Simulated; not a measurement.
# Tl4F8O2Se2, PBEsol: a self-consistent calculation at fixed positions

Program: an electronic-structure code (development build), plane waves with its own PAW datasets. The cell is a known structure type with other elements put in, at an estimated volume, with no exact symmetry. It was generated, and needn't be a real material.

## Input

Lengths are in Å, energies in eV and positions fractional. Keys for the starting density, mixing and convergence are left out.

```yaml
crystal:
  lattice:
    - [6.3301577, 0.26649528, 0.07864089]
    - [2.87369687, -6.7225511, -0.17633878]
    - [-0.08423112, -0.21126025, -6.59879754]
  atoms:
    - { symbol: Tl, position: [0.568159, 0.862076, 0.748205] }
    - { symbol: Tl, position: [0.434986, 0.135421, 0.233494] }
    - { symbol: F, position: [0.120614, 0.233165, 0.940494] }
    - { symbol: F, position: [0.894635, 0.766304, 0.460925] }
    - { symbol: F, position: [0.320496, 0.782585, 0.04642] }
    - { symbol: F, position: [0.666342, 0.229302, 0.555092] }
    - { symbol: F, position: [0.865234, 0.80402, 0.050625] }
    - { symbol: F, position: [0.125343, 0.205863, 0.557154] }
    - { symbol: F, position: [0.661973, 0.220316, 0.9559] }
    - { symbol: F, position: [0.336088, 0.777358, 0.445859] }
    - { symbol: Tl, position: [0.243107, 0.518405, 0.73757] }
    - { symbol: Tl, position: [0.756598, 0.486227, 0.252389] }
    - { symbol: O, position: [0.789702, 0.437237, 0.751686] }
    - { symbol: O, position: [0.230106, 0.533171, 0.245701] }
    - { symbol: Se, position: [0.896014, 0.207389, 0.740245] }
    - { symbol: Se, position: [0.105097, 0.798688, 0.254574] }
kpoints:
  mp_grid: { grid: [3, 3, 3], shift: [0.5, 0.5, 0.0] }
magnetization:
  spin_polarized: false
scf:
  occupations: { method: fermi_dirac }
  lower_state_search: "off"
hamiltonian:
  pseudopotentials: { kind: paw }
  xc: pbesol
basis:
  ecutwfc: 420
```

## Result

- Free energy: -63552.6354 eV per cell, -3972.0397 eV per atom (its zero depends on the PAW datasets)
- Energy extrapolated to zero smearing: -63552.6354 eV per cell
- Valence electrons: 152
- k-points at the start of the run: 14
- Spin: not polarised

Electrons near each atom are the smooth valence density's integral over a sphere (radii in Å: Tl 1.40, F 0.96, O 0.95, Se 1.40). The spheres may overlap, only waves up to 11 Å⁻¹ are summed, and the values aren't ionic charges.

| Atom | Electrons |
|---|---|
| Tl 1 | 11.10 |
| Tl 2 | 11.11 |
| F 3 | 6.68 |
| F 4 | 6.65 |
| F 5 | 6.67 |
| F 6 | 6.72 |
| F 7 | 6.66 |
| F 8 | 6.67 |
| F 9 | 6.66 |
| F 10 | 6.70 |
| Tl 11 | 11.10 |
| Tl 12 | 11.09 |
| O 13 | 5.84 |
| O 14 | 5.55 |
| Se 15 | 16.59 |
| Se 16 | 15.66 |

Long-wave Fourier components of the smooth valence density, as its integral over the cell times exp(-iG·r), in electrons:

| h k l | d, Å | Re | Im |
|---|---|---|---|
| 0 1 0 | 6.827 | -0.41 | -0.98 |
| 0 0 1 | 6.588 | -0.90 | 1.03 |
| 1 0 0 | 5.920 | 11.6 | -0.54 |
| 1 1 0 | 5.556 | 12.2 | 0.15 |
| 0 1 1 | 4.894 | 29.4 | -1.49 |
| 0 1 -1 | 4.601 | -25.2 | -0.88 |
| 1 0 -1 | 4.509 | 13.9 | -0.97 |
| 1 0 1 | 4.305 | -18.1 | 1.75 |
| 1 1 1 | 4.261 | 14.6 | 0.93 |
| 1 1 -1 | 4.234 | -18.4 | 2.01 |
| 1 -1 0 | 3.847 | -23.9 | 0.01 |
| 1 2 0 | 3.554 | -22.6 | 0.58 |
| 1 -1 -1 | 3.421 | 45.0 | 1.49 |
| 0 2 0 | 3.414 | -40.3 | 2.87 |

This state isn't known to be the ground state.
